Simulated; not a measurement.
# Ba4Ge8, a composed functional: a self-consistent calculation at fixed positions

Program: an electronic-structure code (development build), plane waves with its own PAW datasets. The cell is strained, with displaced atoms. It was generated, and needn't be a real material.

## Input

Lengths are in Å, energies in eV and positions fractional. Keys for the starting density, mixing and convergence are left out.

```yaml
crystal:
  lattice:
    - [-2.367834, 2.313231, 7.25896]
    - [4.647238, -0.004821, -0.026988]
    - [-0.009643, 9.399312, -0.050365]
  atoms:
    - { symbol: Ba, position: [0.965802, 0.966868, 0.016698] }
    - { symbol: Ba, position: [0.000906, 0.023964, 0.523511] }
    - { symbol: Ba, position: [0.527488, 0.2899, 0.631239] }
    - { symbol: Ba, position: [0.500017, 0.306815, 0.095972] }
    - { symbol: Ge, position: [0.821631, 0.435243, 0.283805] }
    - { symbol: Ge, position: [0.812857, 0.419994, 0.808037] }
    - { symbol: Ge, position: [0.33248, 0.638202, 0.901719] }
    - { symbol: Ge, position: [0.327464, 0.643442, 0.410472] }
    - { symbol: Ge, position: [0.692386, 0.816092, 0.313586] }
    - { symbol: Ge, position: [0.658767, 0.862891, 0.838865] }
    - { symbol: Ge, position: [0.170941, 0.599293, 0.211649] }
    - { symbol: Ge, position: [0.134417, 0.606671, 0.72294] }
kpoints:
  mp_grid: { grid: [3, 4, 2], shift: [0.0, 0.0, 0.5] }
magnetization:
  spin_polarized: false
scf:
  occupations: { method: fermi_dirac, width: 0.0593 }
  lower_state_search: "off"
hamiltonian:
  pseudopotentials: { kind: paw }
  xc: { exchange: { rpw86: 0.34, pbe: 0.66 }, correlation: pbe }
basis:
  ecutwfc: 420
```

## Result

- Free energy: -58323.3548 eV per cell, -4860.2796 eV per atom (its zero depends on the PAW datasets)
- Energy extrapolated to zero smearing: -58323.3363 eV per cell
- Valence electrons: 152
- k-points at the start of the run: 12
- Spin: not polarised

Electrons near each atom are the smooth valence density's integral over a sphere (radii in Å: Ba 1.40, Ge 1.40). The spheres may overlap, only waves up to 11 Å⁻¹ are summed, and the values aren't ionic charges.

| Atom | Electrons |
|---|---|
| Ba 1 | 7.45 |
| Ba 2 | 7.43 |
| Ba 3 | 7.43 |
| Ba 4 | 7.45 |
| Ge 5 | 13.05 |
| Ge 6 | 13.16 |
| Ge 7 | 12.98 |
| Ge 8 | 12.84 |
| Ge 9 | 13.03 |
| Ge 10 | 13.11 |
| Ge 11 | 12.91 |
| Ge 12 | 12.98 |

Long-wave Fourier components of the smooth valence density, as its integral over the cell times exp(-iG·r), in electrons:

| h k l | d, Å | Re | Im |
|---|---|---|---|
| 0 0 1 | 8.970 | 5.67 | 1.08 |
| 1 0 0 | 7.257 | 1.24 | 5.89 |
| 1 0 1 | 6.706 | -2.55 | 1.64 |
| 1 0 -1 | 4.963 | -2.76 | 4.04 |
| 0 0 2 | 4.485 | -31.8 | 29.2 |
| 1 0 2 | 4.457 | -24.7 | -29.4 |
| 1 -1 0 | 4.441 | -22.5 | 22.5 |
| 0 1 0 | 4.411 | -33.6 | 30.2 |
| 1 -1 1 | 4.130 | -0.63 | -4.86 |
| 0 1 1 | 4.111 | 2.77 | 3.69 |
| 1 -1 -1 | 3.845 | -1.87 | 7.10 |
| 0 1 -1 | 3.821 | -3.76 | -2.16 |
| 2 0 1 | 3.779 | 4.98 | 9.97 |
| 2 0 0 | 3.629 | -27.6 | -2.12 |

This state isn't known to be the ground state.
